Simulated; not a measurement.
# Pd2InNd, a composed functional: a self-consistent calculation at fixed positions

Program: an electronic-structure code (development build), plane waves with its own PAW datasets. The cell is a known structure type with other elements put in, at an estimated volume. It was generated, and needn't be a real material.

## Input

Lengths are in Å, energies in eV and positions fractional. Keys for the starting density, mixing and convergence are left out.

```yaml
crystal:
  lattice:
    - [0.0, 3.405009, 3.405009]
    - [3.405009, 0.0, 3.405009]
    - [3.405009, 3.405009, 0.0]
  atoms:
    - { symbol: Pd, position: [0.25, 0.25, 0.25] }
    - { symbol: Pd, position: [0.75, 0.75, 0.75] }
    - { symbol: In, position: [0.0, 0.0, 0.0] }
    - { symbol: Nd, position: [0.5, 0.5, 0.5] }
kpoints:
  mp_grid: { grid: [5, 5, 5], shift: [0.0, 0.0, 0.0] }
magnetization:
  spin_polarized: false
scf:
  occupations: { method: fermi_dirac }
  lower_state_search: "off"
hamiltonian:
  pseudopotentials: { kind: paw }
  xc:
    exchange: { pbe: { weight: 1.0, kappa: 0.929, mu: 0.152 } }
    correlation: lda
basis:
  ecutwfc: 420
```

## Result

- Free energy: -26872.6931 eV per cell, -6718.1733 eV per atom (its zero depends on the PAW datasets)
- Energy extrapolated to zero smearing: -26872.4140 eV per cell
- Valence electrons: 63
- k-points at the start of the run: 10
- Spin: not polarised

Electrons near each atom are the smooth valence density's integral over a sphere (radii in Å: Pd 1.40, In 1.40, Nd 1.40). The spheres may overlap, only waves up to 11 Å⁻¹ are summed, and the values aren't ionic charges.

| Atom | Electrons |
|---|---|
| Pd 1 | 17.35 |
| Pd 2 | 17.35 |
| In 3 | 11.57 |
| Nd 4 | 11.68 |

Long-wave Fourier components of the smooth valence density, as the integral over the cell of the density times exp(-iG·r), in electrons:

| h k l | d, Å | Re | Im |
|---|---|---|---|
| 0 0 1 | 3.932 | 0.54 | 0.00 |
| 0 1 0 | 3.932 | 0.54 | 0.00 |
| 1 0 0 | 3.932 | 0.54 | 0.00 |
| 1 1 1 | 3.932 | 0.54 | 0.00 |
| 0 1 1 | 3.405 | -9.65 | 0.00 |
| 1 0 1 | 3.405 | -9.65 | 0.00 |
| 1 1 0 | 3.405 | -9.65 | 0.00 |
| 0 1 -1 | 2.408 | 29.7 | 0.00 |
| 1 0 -1 | 2.408 | 29.7 | 0.00 |
| 1 1 2 | 2.408 | 29.7 | 0.00 |
| 1 2 1 | 2.408 | 29.7 | 0.00 |
| 1 -1 0 | 2.408 | 29.7 | 0.00 |
| 2 1 1 | 2.408 | 29.7 | 0.00 |
| 0 1 2 | 2.053 | 1.54 | 0.00 |

This state isn't known to be the ground state. Spin polarisation was switched off, and a magnetic state may lie much lower.
